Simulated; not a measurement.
# LuS2Hg, PBE: a self-consistent calculation at fixed positions

Program: an electronic-structure code (development build), plane waves with its own PAW datasets. The cell is a known structure type with other elements put in, then strained and with its atoms displaced. It was generated, and needn't be a real material.

## Input

Lengths are in Å, energies in eV and positions fractional. Keys for the starting density, mixing and convergence are left out.

```yaml
crystal:
  lattice:
    - [1.911111, 3.283892, 0.052738]
    - [-1.851106, 3.249248, 0.001667]
    - [0.077413, -2.117798, 7.136475]
  atoms:
    - { symbol: Lu, position: [0.502131, 0.478055, 0.489135] }
    - { symbol: S, position: [0.21833, 0.199836, 0.686383] }
    - { symbol: S, position: [0.768322, 0.752883, 0.306422] }
    - { symbol: Hg, position: [0.004722, 0.994579, 0.002141] }
kpoints:
  mp_grid: { grid: [6, 6, 3], shift: [0.0, 0.5, 0.5] }
magnetization:
  spin_polarized: false
scf:
  occupations: { method: gaussian, width: 0.0465 }
  lower_state_search: "off"
hamiltonian:
  pseudopotentials: { kind: paw }
  xc: pbe
basis:
  ecutwfc: 420
```

## Result

- Free energy: -30353.9782 eV per cell, -7588.4946 eV per atom (its zero depends on the PAW datasets)
- Energy extrapolated to zero smearing: -30353.9763 eV per cell
- Valence electrons: 57
- k-points at the start of the run: 54
- Spin: not polarised

Electrons near each atom are the smooth valence density's integral over a sphere (radii in Å: Lu 1.40, S 1.32, Hg 1.40). The spheres may overlap, only waves up to 11 Å⁻¹ are summed, and the values aren't ionic charges.

| Atom | Electrons |
|---|---|
| Lu 1 | 23.15 |
| S 2 | 5.42 |
| S 3 | 5.49 |
| Hg 4 | 18.42 |

Long-wave Fourier components of the smooth valence density, as its integral over the cell times exp(-iG·r), in electrons:

| h k l | d, Å | Re | Im |
|---|---|---|---|
| 0 0 1 | 7.152 | -8.57 | -1.88 |
| 0 0 2 | 3.576 | 27.9 | 1.96 |
| 1 0 0 | 3.263 | -3.67 | -0.10 |
| 1 1 -1 | 3.221 | -4.26 | -0.71 |
| 0 1 0 | 3.191 | -3.47 | -1.83 |
| 1 1 0 | 3.139 | 25.1 | 1.21 |
| 1 0 -1 | 3.113 | 24.9 | -1.75 |
| 0 1 -1 | 3.109 | 24.9 | 1.14 |
| 1 0 1 | 2.842 | 32.7 | 0.66 |
| 1 1 -2 | 2.769 | 32.2 | 0.78 |
| 0 1 1 | 2.751 | 31.3 | 4.22 |
| 1 1 1 | 2.619 | -1.84 | -2.54 |
| 0 1 -2 | 2.602 | -2.51 | 0.88 |
| 1 0 -2 | 2.569 | -2.31 | 2.29 |

This state isn't known to be the ground state.
